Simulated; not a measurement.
# S6P2Tl2, a composed functional: a self-consistent calculation at fixed positions

Program: an electronic-structure code (development build), plane waves with its own PAW datasets. The cell is strained, with displaced atoms. It was generated, and needn't be a real material.

## Input

Lengths are in Å, energies in eV and positions fractional. Keys for the starting density, mixing and convergence are left out.

```yaml
crystal:
  lattice:
    - [-0.007237, 6.970444, 0.001946]
    - [4.02077, -3.488114, 4.563216]
    - [4.009446, 3.479784, -4.559622]
  atoms:
    - { symbol: S, position: [0.506393, 0.282415, 0.302593] }
    - { symbol: S, position: [0.470955, 0.688313, 0.691431] }
    - { symbol: P, position: [0.362481, 0.383606, 0.667533] }
    - { symbol: P, position: [0.660931, 0.684125, 0.31711] }
    - { symbol: Tl, position: [0.967033, 0.720123, 0.731472] }
    - { symbol: Tl, position: [0.024605, 0.293155, 0.299669] }
    - { symbol: S, position: [0.472438, 0.218441, 0.769795] }
    - { symbol: S, position: [0.962782, 0.177403, 0.817552] }
    - { symbol: S, position: [0.530643, 0.804416, 0.256413] }
    - { symbol: S, position: [0.049079, 0.814623, 0.218415] }
kpoints:
  mp_grid: { grid: [3, 3, 3], shift: [0.5, 0.5, 0.0] }
magnetization:
  spin_polarized: false
scf:
  occupations: { method: cold, width: 0.0484 }
  lower_state_search: "off"
hamiltonian:
  pseudopotentials: { kind: paw }
  xc:
    exchange: { pbe: { weight: 1.0, kappa: 0.516, mu: 0.2414 } }
    correlation: pbe
basis:
  ecutwfc: 420
```

## Result

- Free energy: -29850.0039 eV per cell, -2985.0004 eV per atom (its zero depends on the PAW datasets)
- Energy extrapolated to zero smearing: -29850.0039 eV per cell
- Valence electrons: 72
- k-points at the start of the run: 14
- Spin: not polarised

Electrons near each atom are the smooth valence density's integral over a sphere (radii in Å: S 1.32, P 1.39, Tl 1.40). The spheres may overlap, only waves up to 11 Å⁻¹ are summed, and the values aren't ionic charges.

| Atom | Electrons |
|---|---|
| S 1 | 5.20 |
| S 2 | 5.68 |
| P 3 | 5.44 |
| P 4 | 5.39 |
| Tl 5 | 11.12 |
| Tl 6 | 11.11 |
| S 7 | 5.28 |
| S 8 | 5.17 |
| S 9 | 5.69 |
| S 10 | 5.18 |

Long-wave Fourier components of the smooth valence density, as the integral over the cell of the density times exp(-iG·r), in electrons:

| h k l | d, Å | Re | Im |
|---|---|---|---|
| 0 1 0 | 6.031 | -5.32 | 0.53 |
| 0 0 1 | 6.026 | -7.85 | -0.05 |
| 1 0 0 | 5.541 | 7.13 | -0.04 |
| 1 -1 1 | 5.538 | 9.41 | 0.05 |
| 1 -1 0 | 5.269 | 8.20 | 0.58 |
| 1 0 1 | 5.258 | 4.62 | 0.54 |
| 0 1 -1 | 4.562 | 10.4 | 1.37 |
| 0 1 1 | 4.015 | -1.71 | -1.07 |
| 2 -1 1 | 3.485 | 12.3 | 2.46 |
| 1 -2 1 | 3.449 | -4.41 | 0.24 |
| 1 0 -1 | 3.449 | 1.20 | 0.37 |
| 1 1 0 | 3.448 | -3.54 | 1.01 |
| 1 -1 2 | 3.444 | -8.41 | 1.36 |
| 1 -2 0 | 3.254 | -10.3 | -1.82 |

This state isn't known to be the ground state.
